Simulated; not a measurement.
# Pd2Sc2N4, a composed functional: a self-consistent calculation at fixed positions

Program: an electronic-structure code (development build), plane waves with its own PAW datasets. The cell is a known structure type with other elements put in, at an estimated volume. It was generated, and needn't be a real material.

## Input

Lengths are in Å, energies in eV and positions fractional. Keys for the starting density, mixing and convergence are left out.

```yaml
crystal:
  lattice:
    - [1.600685, 2.772467, 0.0]
    - [-1.600685, 2.772467, 0.0]
    - [0.0, 0.0, 12.204071]
  atoms:
    - { symbol: Pd, position: [0.3333, 0.3334, 0.25] }
    - { symbol: Pd, position: [0.6666, 0.6667, 0.75] }
    - { symbol: Sc, position: [0.0, 0.0, 0.0] }
    - { symbol: Sc, position: [0.0, 0.0, 0.5] }
    - { symbol: "N", position: [0.3333, 0.3334, 0.0808] }
    - { symbol: "N", position: [0.6666, 0.6667, 0.5808] }
    - { symbol: "N", position: [0.3333, 0.3334, 0.4192] }
    - { symbol: "N", position: [0.6667, 0.6667, 0.9192] }
kpoints:
  mp_grid: { grid: [4, 4, 1], shift: [0, 0, 0] }
magnetization:
  spin_polarized: false
scf:
  occupations: { method: fermi_dirac }
hamiltonian:
  pseudopotentials: { kind: paw }
  xc: { preset: r2scan0, exx: 0.184 }
basis:
  ecutwfc: 500
```

## Result

The hybrid ran on the mesh above. Its free energy and density were then corrected to a 6×6×2 mesh, by adding the change that an r2SCAN run showed between the two meshes.

- Free energy: -19787.5144 eV per cell, -2473.4393 eV per atom (its zero depends on the PAW datasets)
- Valence electrons: 78
- k-points at the start of the run: 10
- Spin: not polarised

Electrons near each atom are the smooth valence density's integral over a sphere (radii in Å: Pd 1.40, Sc 1.40, N 1.02). The spheres may overlap, only waves up to 11 Å⁻¹ are summed, and the values aren't ionic charges.

| Atom | Electrons |
|---|---|
| Pd 1 | 17.14 |
| Pd 2 | 17.14 |
| Sc 3 | 10.37 |
| Sc 4 | 10.37 |
| N 5 | 4.83 |
| N 6 | 4.83 |
| N 7 | 4.83 |
| N 8 | 4.83 |

Long-wave Fourier components of the smooth valence density, as its integral over the cell times exp(-iG·r), in electrons:

| h k l | d, Å | Re | Im |
|---|---|---|---|
| 0 0 2 | 6.102 | -3.59 | 0.00 |
| 0 0 4 | 3.051 | 30.2 | 0.00 |
| 0 1 0 | 2.772 | -5.48 | 0.01 |
| 1 0 0 | 2.772 | -5.47 | 0.00 |
| 1 1 0 | 2.772 | -5.47 | 0.00 |
| 0 1 1 | 2.704 | -23.5 | 0.01 |
| 0 1 -1 | 2.704 | 23.5 | -0.01 |
| 1 0 1 | 2.704 | -23.5 | -0.01 |
| 1 0 -1 | 2.704 | 23.5 | 0.01 |
| 1 1 1 | 2.704 | 23.5 | 0.00 |
| 1 1 -1 | 2.704 | -23.5 | 0.00 |
| 0 1 2 | 2.524 | 17.6 | 0.00 |
| 0 1 -2 | 2.524 | 17.6 | 0.00 |
| 1 0 2 | 2.524 | 17.6 | 0.00 |

This state isn't known to be the ground state.
